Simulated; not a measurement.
# PdLi2N2, PBE: a self-consistent calculation at fixed positions

Program: an electronic-structure code (development build), plane waves with its own PAW datasets. The cell is a known structure type with other elements put in, then strained and with its atoms displaced. It was generated, and needn't be a real material.

## Input

Lengths are in Å, energies in eV and positions fractional. Keys for the starting density, mixing and convergence are left out.

```yaml
crystal:
  lattice:
    - [-0.009232, 3.017612, 0.032387]
    - [3.910799, -0.011606, 0.01201]
    - [1.935765, 1.452087, -4.73504]
  atoms:
    - { symbol: Pd, position: [0.060289, 0.998759, 0.003135] }
    - { symbol: Li, position: [0.231838, 0.243044, 0.462485] }
    - { symbol: Li, position: [0.742884, 0.716159, 0.506592] }
    - { symbol: "N", position: [0.627, 0.145578, 0.75389] }
    - { symbol: "N", position: [0.312326, 0.85732, 0.269519] }
kpoints:
  mp_grid: { grid: [6, 5, 4], shift: [0.0, 0.5, 0.5] }
magnetization:
  spin_polarized: false
scf:
  occupations: { method: fermi_dirac }
  lower_state_search: "off"
hamiltonian:
  pseudopotentials: { kind: paw }
  xc: pbe
basis:
  ecutwfc: 420
```

## Result

- Free energy: -8147.9164 eV per cell, -1629.5833 eV per atom (its zero depends on the PAW datasets)
- Energy extrapolated to zero smearing: -8147.8633 eV per cell
- Valence electrons: 34
- k-points at the start of the run: 60
- Spin: not polarised

Electrons near each atom are the smooth valence density's integral over a sphere (radii in Å: Pd 1.40, Li 1.40, N 1.02). The spheres may overlap, only waves up to 11 Å⁻¹ are summed, and the values aren't ionic charges.

| Atom | Electrons |
|---|---|
| Pd 1 | 18.40 |
| Li 2 | 3.38 |
| Li 3 | 3.87 |
| N 4 | 4.94 |
| N 5 | 5.11 |

Long-wave Fourier components of the smooth valence density, as its integral over the cell times exp(-iG·r), in electrons:

| h k l | d, Å | Re | Im |
|---|---|---|---|
| 0 0 1 | 4.756 | 9.72 | -0.71 |
| 0 1 0 | 3.625 | 17.4 | 0.05 |
| 0 1 1 | 3.609 | 18.6 | -0.72 |
| 1 0 0 | 2.894 | 7.00 | -4.84 |
| 1 0 1 | 2.858 | 4.32 | -5.02 |
| 0 1 -1 | 2.471 | 5.64 | 0.01 |
| 0 1 2 | 2.455 | 6.16 | 0.51 |
| 1 -1 0 | 2.396 | 6.60 | -4.77 |
| 1 1 1 | 2.382 | 6.52 | -3.10 |
| 0 0 2 | 2.378 | 7.21 | 1.06 |
| 1 0 -1 | 2.210 | 12.3 | -1.92 |
| 1 0 2 | 2.163 | 11.5 | -2.98 |
| 1 -1 -1 | 2.151 | 5.16 | -2.30 |
| 1 1 0 | 2.148 | 6.05 | -3.35 |

This state isn't known to be the ground state.
